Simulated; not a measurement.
# Hf2Rh2Na2Be2H6, PBE: a self-consistent calculation at fixed positions

Program: an electronic-structure code (development build), plane waves with its own PAW datasets. The cell is a stack of two films. It was generated, and needn't be a real material.

## Input

Lengths are in Å, energies in eV and positions fractional. Keys for the starting density, mixing and convergence are left out.

```yaml
crystal:
  lattice:
    - [3.124399, -0.038194, 0.001527]
    - [0.038194, -3.250427, -0.06096]
    - [0.006413, 0.256023, 13.966096]
  atoms:
    - { symbol: Hf, position: [0.959285, 0.433928, 0.182043] }
    - { symbol: Hf, position: [0.94065, 0.438838, 0.419454] }
    - { symbol: Rh, position: [0.443352, 0.950212, 0.056941] }
    - { symbol: Rh, position: [0.473149, 0.914439, 0.285304] }
    - { symbol: Na, position: [0.396604, 0.649014, 0.665622] }
    - { symbol: Na, position: [0.431456, 0.72115, 0.896591] }
    - { symbol: Be, position: [0.905193, 0.156829, 0.539739] }
    - { symbol: Be, position: [0.872872, 0.150635, 0.768046] }
    - { symbol: H, position: [0.396448, 0.15934, 0.53504] }
    - { symbol: H, position: [0.41342, 0.144702, 0.787945] }
    - { symbol: H, position: [0.864878, 0.158669, 0.67319] }
    - { symbol: H, position: [0.886183, 0.215552, 0.901521] }
    - { symbol: H, position: [0.943726, 0.643155, 0.540083] }
    - { symbol: H, position: [0.898842, 0.673003, 0.786585] }
kpoints:
  mp_grid: { grid: [6, 6, 2], shift: [0.0, 0.0, 0.5] }
magnetization:
  spin_polarized: false
scf:
  occupations: { method: fermi_dirac }
  lower_state_search: "off"
hamiltonian:
  pseudopotentials: { kind: paw }
  xc: pbe
basis:
  ecutwfc: 420
```

## Result

- Free energy: -47500.0818 eV per cell, -3392.8630 eV per atom (its zero depends on the PAW datasets)
- Energy extrapolated to zero smearing: -47500.0485 eV per cell
- Valence electrons: 114
- k-points at the start of the run: 36
- Spin: not polarised

Electrons near each atom are the smooth valence density's integral over a sphere (radii in Å: Hf 1.40, Rh 1.40, Na 1.40, Be 1.31, H 0.66). The spheres may overlap, only waves up to 11 Å⁻¹ are summed, and the values aren't ionic charges.

| Atom | Electrons |
|---|---|
| Hf 1 | 24.17 |
| Hf 2 | 24.35 |
| Rh 3 | 16.16 |
| Rh 4 | 16.49 |
| Na 5 | 8.52 |
| Na 6 | 8.66 |
| Be 7 | 3.06 |
| Be 8 | 2.56 |
| H 9 | 0.69 |
| H 10 | 0.74 |
| H 11 | 0.76 |
| H 12 | 0.62 |
| H 13 | 0.77 |
| H 14 | 0.72 |

Long-wave Fourier components of the smooth valence density, as its integral over the cell times exp(-iG·r), in electrons:

| h k l | d, Å | Re | Im |
|---|---|---|---|
| 0 0 1 | 13.959 | 0.06 | -38.4 |
| 0 0 2 | 6.979 | -7.51 | -0.71 |
| 0 0 3 | 4.653 | -4.92 | -9.32 |
| 0 0 4 | 3.490 | -9.22 | 22.1 |
| 0 1 0 | 3.248 | -16.8 | 4.89 |
| 0 1 -1 | 3.190 | 26.7 | 0.96 |
| 0 1 1 | 3.138 | 6.14 | 14.3 |
| 1 0 0 | 3.124 | 3.27 | 0.25 |
| 1 0 1 | 3.049 | -9.16 | -23.5 |
| 1 0 -1 | 3.047 | -24.9 | 9.26 |
| 0 1 -2 | 2.987 | 4.05 | 0.03 |
| 0 1 2 | 2.904 | 0.96 | -4.39 |
| 1 0 2 | 2.853 | -3.81 | 1.89 |
| 1 0 -2 | 2.849 | 5.20 | -1.70 |

This state isn't known to be the ground state.
